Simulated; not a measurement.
# Ho2Au2, r2SCAN +U: a self-consistent calculation at fixed positions

Program: an electronic-structure code (development build), plane waves with its own PAW datasets. The cell is a known structure type with other elements put in, at an estimated volume. It was generated, and needn't be a real material.

## Input

Lengths are in Å, energies in eV and positions fractional. Keys for the starting density, mixing and convergence are left out.

```yaml
crystal:
  lattice:
    - [3.6419273, 3.6419273, 0.0]
    - [0.0, 3.6419273, 3.6419273]
    - [3.6419273, 0.0, 3.6419273]
  atoms:
    - { symbol: Ho, position: [0.0, 0.0, 0.0], spin: 4.0 }
    - { symbol: Ho, position: [0.5, 0.5, 0.5], spin: 4.0 }
    - { symbol: Au, position: [0.25, 0.25, 0.25] }
    - { symbol: Au, position: [0.75, 0.75, 0.75] }
kpoints:
  mp_grid: { grid: [4, 4, 4], shift: [0.0, 0.0, 0.0] }
magnetization:
  spin_polarized: true
scf:
  occupations: { method: fermi_dirac, width: 0.0156 }
hamiltonian:
  pseudopotentials: { kind: paw }
  xc: r2scan
  hubbard:
    projectors: all-electron-ortho-atomic
    sites: [{ species: Ho, l: f, u_eff: 3.46 }]
basis:
  ecutwfc: 500
```

## Result

- Free energy: -48994.1487 eV per cell, -12248.5372 eV per atom (its zero depends on the PAW datasets)
- Energy extrapolated to zero smearing: -48994.1474 eV per cell
- Valence electrons: 80
- k-points at the start of the run: 36 (the crystal's symmetry wasn't imposed)
- Spin: collinear
- Total spin moment of the cell: about 8.7 μB

Electrons near each atom are the smooth valence density's integral over a sphere (radii in Å: Ho 1.40, Au 1.40). The spheres may overlap, only waves up to 11 Å⁻¹ are summed, and the values aren't ionic charges. The spin moments are the program's own, from other spheres that don't overlap.

| Atom | Electrons | Spin moment, μB |
|---|---|---|
| Ho 1 | 18.63 | 4.11 |
| Ho 2 | 18.63 | 4.11 |
| Au 3 | 17.90 | 0.04 |
| Au 4 | 17.90 | 0.04 |

Long-wave Fourier components of the smooth valence density, as its integral over the cell times exp(-iG·r), in electrons:

| h k l | d, Å | Re | Im |
|---|---|---|---|
| 0 1 1 | 3.642 | 2.73 | 0.00 |
| 1 0 1 | 3.642 | 2.73 | 0.00 |
| 1 1 0 | 3.642 | 2.73 | 0.00 |
| 1 2 1 | 2.575 | 43.8 | 0.00 |
| 1 -1 0 | 2.575 | 43.8 | 0.00 |
| 2 1 1 | 2.575 | 43.8 | 0.00 |
| 0 1 -1 | 2.575 | 43.8 | 0.00 |
| 1 0 -1 | 2.575 | 43.8 | 0.00 |
| 1 1 2 | 2.575 | 43.8 | 0.00 |
| 0 2 0 | 2.103 | 4.67 | 0.00 |
| 2 0 0 | 2.103 | 4.67 | 0.00 |
| 0 0 2 | 2.103 | 4.67 | 0.00 |
| 2 2 2 | 2.103 | 4.67 | 0.00 |
| 0 2 2 | 1.821 | 28.1 | 0.00 |

This state isn't known to be the ground state. An open f shell has many self-consistent states, and a run often ends in a higher one.
